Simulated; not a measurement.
# Co2F4, a composed functional: a self-consistent calculation at fixed positions

Program: an electronic-structure code (development build), plane waves with its own PAW datasets. The cell is strained, with displaced atoms. It was generated, and needn't be a real material.

## Input

Lengths are in Å, energies in eV and positions fractional. Keys for the starting density, mixing and convergence are left out.

```yaml
crystal:
  lattice:
    - [4.74953, 0.095588, 0.032369]
    - [0.095588, 4.683199, 0.028118]
    - [0.021917, 0.019038, 3.2408]
  atoms:
    - { symbol: Co, position: [0.013295, 0.992719, 0.965141] }
    - { symbol: Co, position: [0.481908, 0.51444, 0.496197] }
    - { symbol: F, position: [0.311565, 0.315594, 0.987181] }
    - { symbol: F, position: [0.162911, 0.811475, 0.517586] }
    - { symbol: F, position: [0.706024, 0.6817, 0.003646] }
    - { symbol: F, position: [0.805371, 0.174364, 0.528856] }
kpoints:
  mp_grid: { grid: [4, 4, 6], shift: [0.5, 0.5, 0.0] }
magnetization:
  spin_polarized: false
scf:
  occupations: { method: fermi_dirac }
  lower_state_search: "off"
hamiltonian:
  pseudopotentials: { kind: paw }
  xc:
    exchange: { pbe: { weight: 1.0, kappa: 1.082, mu: 0.1266 } }
    correlation: pbe
basis:
  ecutwfc: 420
```

## Result

- Free energy: -13375.3572 eV per cell, -2229.2262 eV per atom (its zero depends on the PAW datasets)
- Energy extrapolated to zero smearing: -13375.2201 eV per cell
- Valence electrons: 62
- k-points at the start of the run: 48
- Spin: not polarised

Electrons near each atom are the smooth valence density's integral over a sphere (radii in Å: Co 1.39, F 0.96). The spheres may overlap, only waves up to 11 Å⁻¹ are summed, and the values aren't ionic charges.

| Atom | Electrons |
|---|---|
| Co 1 | 16.82 |
| Co 2 | 16.40 |
| F 3 | 6.66 |
| F 4 | 6.73 |
| F 5 | 6.65 |
| F 6 | 6.67 |

Long-wave Fourier components of the smooth valence density, as the integral over the cell of the density times exp(-iG·r), in electrons:

| h k l | d, Å | Re | Im |
|---|---|---|---|
| 1 0 0 | 4.746 | 1.37 | -2.06 |
| 0 1 0 | 4.680 | 0.14 | 2.16 |
| 1 1 0 | 3.402 | 29.2 | 1.85 |
| 1 -1 0 | 3.267 | 29.5 | -0.13 |
| 0 0 1 | 3.240 | -0.18 | 4.49 |
| 1 0 1 | 2.693 | 15.9 | 3.52 |
| 0 1 1 | 2.679 | 15.6 | 2.58 |
| 1 0 -1 | 2.660 | 15.2 | -3.13 |
| 0 1 -1 | 2.650 | 14.1 | -4.13 |
| 2 0 0 | 2.373 | 8.52 | 0.31 |
| 1 1 1 | 2.368 | -16.5 | 1.64 |
| 0 2 0 | 2.340 | 9.43 | -1.59 |
| 1 1 -1 | 2.326 | -15.4 | -4.90 |
| 1 -1 1 | 2.302 | 14.7 | -2.31 |

This state isn't known to be the ground state. Spin polarisation was switched off, and a magnetic state may lie much lower.
